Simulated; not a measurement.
# Y2S6Ag2Ba2, r2SCAN: a self-consistent calculation at fixed positions

Program: an electronic-structure code (development build), plane waves with its own PAW datasets. The cell is a known structure type with other elements put in, then strained and with its atoms displaced. It was generated, and needn't be a real material.

## Input

Lengths are in Å, energies in eV and positions fractional. Keys for the starting density, mixing and convergence are left out.

```yaml
crystal:
  lattice:
    - [3.913722, 0.02966, -0.002817]
    - [1.907777, -7.000788, -0.003427]
    - [0.007069, -0.00306, -10.435252]
  atoms:
    - { symbol: "Y", position: [0.012726, 0.014717, 0.998321] }
    - { symbol: "Y", position: [0.002952, 0.982868, 0.510187] }
    - { symbol: S, position: [0.658485, 0.733258, 0.953515] }
    - { symbol: S, position: [0.359735, 0.271772, 0.449498] }
    - { symbol: S, position: [0.342532, 0.279543, 0.05542] }
    - { symbol: S, position: [0.632382, 0.728907, 0.542203] }
    - { symbol: Ag, position: [0.516065, 0.939864, 0.754253] }
    - { symbol: Ag, position: [0.448606, 0.077058, 0.253402] }
    - { symbol: S, position: [0.078294, 0.847684, 0.241746] }
    - { symbol: S, position: [0.939845, 0.144351, 0.75001] }
    - { symbol: Ba, position: [0.232935, 0.495502, 0.751126] }
    - { symbol: Ba, position: [0.758785, 0.518266, 0.239556] }
kpoints:
  mp_grid: { grid: [5, 3, 2], shift: [0.5, 0.5, 0.5] }
magnetization:
  spin_polarized: false
scf:
  occupations: { method: fermi_dirac, width: 0.0985 }
  lower_state_search: "off"
hamiltonian:
  pseudopotentials: { kind: paw }
  xc: r2scan
basis:
  ecutwfc: 500
```

## Result

- Free energy: -40313.3247 eV per cell, -3359.4437 eV per atom (its zero depends on the PAW datasets)
- Energy extrapolated to zero smearing: -40313.3247 eV per cell
- Valence electrons: 116
- k-points at the start of the run: 15
- Spin: not polarised

Electrons near each atom are the smooth valence density's integral over a sphere (radii in Å: Y 1.40, S 1.32, Ag 1.40, Ba 1.40). The spheres may overlap, only waves up to 11 Å⁻¹ are summed, and the values aren't ionic charges.

| Atom | Electrons |
|---|---|
| Y 1 | 8.81 |
| Y 2 | 8.80 |
| S 3 | 5.38 |
| S 4 | 5.36 |
| S 5 | 5.43 |
| S 6 | 5.40 |
| Ag 7 | 18.28 |
| Ag 8 | 18.23 |
| S 9 | 5.47 |
| S 10 | 5.56 |
| Ba 11 | 7.33 |
| Ba 12 | 7.36 |

Long-wave Fourier components of the smooth valence density, as its integral over the cell times exp(-iG·r), in electrons:

| h k l | d, Å | Re | Im |
|---|---|---|---|
| 0 0 1 | 10.435 | 0.94 | 0.12 |
| 0 1 0 | 7.015 | 37.6 | -0.66 |
| 0 1 1 | 5.823 | -11.4 | 0.76 |
| 0 1 -1 | 5.820 | 10.7 | -2.71 |
| 0 0 2 | 5.218 | -23.5 | -0.54 |
| 0 1 2 | 4.188 | -9.29 | 2.64 |
| 0 1 -2 | 4.185 | -9.67 | 0.34 |
| 1 0 0 | 3.784 | -16.6 | -4.29 |
| 1 1 0 | 3.755 | -20.8 | -2.25 |
| 1 0 1 | 3.559 | -2.34 | 0.41 |
| 1 0 -1 | 3.556 | 4.06 | -0.34 |
| 1 1 1 | 3.535 | 2.95 | -0.55 |
| 1 1 -1 | 3.532 | -4.03 | -2.68 |
| 0 2 0 | 3.507 | 23.5 | -2.02 |

This state isn't known to be the ground state.
